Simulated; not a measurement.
# Mg2B4C, PBE: a self-consistent calculation at fixed positions

Program: an electronic-structure code (development build), plane waves with its own PAW datasets. The cell is a crystal's, with a point defect. It was generated, and needn't be a real material.

## Input

Lengths are in Å, energies in eV and positions fractional. Keys for the starting density, mixing and convergence are left out.

```yaml
crystal:
  lattice:
    - [4.983225, 2.771014, -0.010931]
    - [-1.612986, 2.68772, 0.06058]
    - [-0.040832, 0.056309, 3.739064]
  atoms:
    - { symbol: Mg, position: [0.990686, 0.992835, 0.026519] }
    - { symbol: Mg, position: [0.493771, 0.507196, 0.001894] }
    - { symbol: B, position: [0.159121, 0.487777, 0.500463] }
    - { symbol: B, position: [0.669526, 0.011543, 0.522662] }
    - { symbol: B, position: [0.32467, 0.016507, 0.485935] }
    - { symbol: B, position: [0.830751, 0.488239, 0.506058] }
    - { symbol: C, position: [0.013848, 0.113878, 0.506092] }
kpoints:
  mp_grid: { grid: [3, 6, 5], shift: [0.0, 0.0, 0.5] }
magnetization:
  spin_polarized: false
scf:
  occupations: { method: fermi_dirac }
  lower_state_search: "off"
hamiltonian:
  pseudopotentials: { kind: paw }
  xc: pbe
basis:
  ecutwfc: 420
```

## Result

- Free energy: -4715.6533 eV per cell, -673.6648 eV per atom (its zero depends on the PAW datasets)
- Energy extrapolated to zero smearing: -4715.6281 eV per cell
- Valence electrons: 36
- k-points at the start of the run: 46
- Spin: not polarised

Electrons near each atom are the smooth valence density's integral over a sphere (radii in Å: Mg 1.40, B 1.15, C 1.06). The spheres may overlap, only waves up to 11 Å⁻¹ are summed, and the values aren't ionic charges.

| Atom | Electrons |
|---|---|
| Mg 1 | 9.89 |
| Mg 2 | 9.08 |
| B 3 | 3.65 |
| B 4 | 2.95 |
| B 5 | 3.00 |
| B 6 | 3.33 |
| C 7 | 4.54 |

Long-wave Fourier components of the smooth valence density, as its integral over the cell times exp(-iG·r), in electrons:

| h k l | d, Å | Re | Im |
|---|---|---|---|
| 1 0 0 | 5.699 | 3.60 | -0.06 |
| 0 0 1 | 3.737 | 5.35 | -1.13 |
| 0 1 0 | 3.131 | 1.97 | -1.42 |
| 1 0 -1 | 3.129 | -2.44 | 1.38 |
| 1 0 1 | 3.121 | -3.01 | -0.72 |
| 2 0 0 | 2.849 | 13.4 | 0.82 |
| 1 -1 0 | 2.783 | 13.2 | 1.91 |
| 1 1 0 | 2.707 | 12.8 | -0.93 |
| 0 1 1 | 2.446 | -1.31 | 1.24 |
| 0 1 -1 | 2.357 | -1.39 | 2.99 |
| 1 -1 -1 | 2.271 | 12.5 | 0.72 |
| 2 0 -1 | 2.269 | 11.9 | 2.68 |
| 2 0 1 | 2.263 | 12.4 | 0.54 |
| 1 1 1 | 2.225 | 12.4 | 0.73 |

This state isn't known to be the ground state.
